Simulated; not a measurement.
# Ba4Sb8O24, PBE: a self-consistent calculation at fixed positions

Program: an electronic-structure code (development build), plane waves with its own PAW datasets. The cell is a slab in vacuum. It was generated, and needn't be a real material.

## Input

Lengths are in Å, energies in eV and positions fractional. Keys for the starting density, mixing and convergence are left out.

```yaml
crystal:
  lattice:
    - [5.352525, 0.0, 0.0]
    - [-0.002614, -5.787482, 0.0]
    - [0.0, 0.0, 29.047481]
  atoms:
    - { symbol: Ba, position: [0.096212, 0.000686, 0.032761] }
    - { symbol: Ba, position: [0.586874, 0.976257, 0.187233] }
    - { symbol: Ba, position: [0.083314, 0.957146, 0.341044] }
    - { symbol: Ba, position: [0.560931, 0.930019, 0.512948] }
    - { symbol: Sb, position: [0.575786, 0.487681, 0.077207] }
    - { symbol: Sb, position: [0.097979, 0.496261, 0.243634] }
    - { symbol: Sb, position: [0.576204, 0.444507, 0.401585] }
    - { symbol: Sb, position: [0.072778, 0.410611, 0.557307] }
    - { symbol: Sb, position: [0.103966, 0.483054, 0.130257] }
    - { symbol: Sb, position: [0.584685, 0.489855, 0.287843] }
    - { symbol: Sb, position: [0.086693, 0.426647, 0.448238] }
    - { symbol: Sb, position: [0.575269, 0.413269, 0.610563] }
    - { symbol: O, position: [0.775762, 0.295682, 0.129172] }
    - { symbol: O, position: [0.321398, 0.29046, 0.276909] }
    - { symbol: O, position: [0.780881, 0.264094, 0.44319] }
    - { symbol: O, position: [0.283174, 0.224409, 0.60172] }
    - { symbol: O, position: [0.242578, 0.294658, 0.088994] }
    - { symbol: O, position: [0.768076, 0.269087, 0.252315] }
    - { symbol: O, position: [0.305679, 0.261481, 0.407786] }
    - { symbol: O, position: [0.79698, 0.185636, 0.563664] }
    - { symbol: O, position: [0.697735, 0.311654, 0.025293] }
    - { symbol: O, position: [0.180343, 0.289419, 0.181263] }
    - { symbol: O, position: [0.704554, 0.277701, 0.348038] }
    - { symbol: O, position: [0.198037, 0.249414, 0.504775] }
    - { symbol: O, position: [0.387016, 0.679833, 0.12057] }
    - { symbol: O, position: [0.849189, 0.642056, 0.28714] }
    - { symbol: O, position: [0.381695, 0.610289, 0.441379] }
    - { symbol: O, position: [0.880237, 0.622771, 0.602322] }
    - { symbol: O, position: [0.869132, 0.68054, 0.088965] }
    - { symbol: O, position: [0.386794, 0.626308, 0.253923] }
    - { symbol: O, position: [0.856196, 0.596966, 0.406954] }
    - { symbol: O, position: [0.373774, 0.628556, 0.570631] }
    - { symbol: O, position: [0.49736, 0.696505, 0.0299] }
    - { symbol: O, position: [0.975048, 0.667252, 0.181279] }
    - { symbol: O, position: [0.434876, 0.635228, 0.344748] }
    - { symbol: O, position: [0.936283, 0.609641, 0.500677] }
kpoints:
  mp_grid: { grid: [4, 3, 1], shift: [0.0, 0.5, 0.0] }
magnetization:
  spin_polarized: false
scf:
  occupations: { method: fermi_dirac }
  lower_state_search: "off"
hamiltonian:
  pseudopotentials: { kind: paw }
  xc: pbe
basis:
  ecutwfc: 420
```

## Result

- Free energy: -89281.5349 eV per cell, -2480.0426 eV per atom (its zero depends on the PAW datasets)
- Energy extrapolated to zero smearing: -89281.3664 eV per cell
- Valence electrons: 304
- k-points at the start of the run: 7
- Spin: not polarised

Electrons near each atom are the smooth valence density's integral over a sphere (radii in Å: Ba 1.40, Sb 1.40, O 0.95). The spheres may overlap, only waves up to 11 Å⁻¹ are summed, and the values aren't ionic charges.

| Atom | Electrons |
|---|---|
| Ba 1 | 7.32 |
| Ba 2 | 7.32 |
| Ba 3 | 7.32 |
| Ba 4 | 7.37 |
| Sb 5 | 14.05 |
| Sb 6 | 14.00 |
| Sb 7 | 15.08 |
| Sb 8 | 13.77 |
| Sb 9 | 14.50 |
| Sb 10 | 15.75 |
| Sb 11 | 14.25 |
| Sb 12 | 13.41 |
| O 13 | 5.65 |
| O 14 | 5.88 |
| O 15 | 5.85 |
| O 16 | 5.71 |
| O 17 | 5.87 |
| O 18 | 5.72 |
| O 19 | 5.93 |
| O 20 | 5.68 |
| O 21 | 5.55 |
| O 22 | 5.73 |
| O 23 | 5.71 |
| O 24 | 5.80 |
| O 25 | 5.81 |
| O 26 | 6.01 |
| O 27 | 5.91 |
| O 28 | 5.59 |
| O 29 | 5.74 |
| O 30 | 6.23 |
| O 31 | 5.95 |
| O 32 | 5.69 |
| O 33 | 5.60 |
| O 34 | 5.70 |
| O 35 | 5.72 |
| O 36 | 5.68 |

Long-wave Fourier components of the smooth valence density, as its integral over the cell times exp(-iG·r), in electrons:

| h k l | d, Å | Re | Im |
|---|---|---|---|
| 0 0 1 | 29.047 | -60.6 | -124 |
| 0 0 2 | 14.524 | 35.7 | -47.1 |
| 0 0 3 | 9.682 | -12.7 | -3.23 |
| 0 0 4 | 7.262 | -14.0 | -43.1 |
| 0 0 5 | 5.809 | 9.64 | -21.3 |
| 0 1 0 | 5.787 | -115 | -34.6 |
| 0 1 1 | 5.676 | 25.7 | 73.3 |
| 0 1 -1 | 5.676 | 32.6 | -27.1 |
| 0 1 2 | 5.376 | -8.09 | 4.68 |
| 0 1 -2 | 5.376 | -0.19 | -28.0 |
| 1 0 0 | 5.353 | -4.97 | -0.57 |
| 1 0 1 | 5.264 | -4.18 | 1.44 |
| 1 0 -1 | 5.264 | 0.08 | 0.19 |
| 1 0 2 | 5.022 | -3.60 | -9.91 |

This state isn't known to be the ground state.
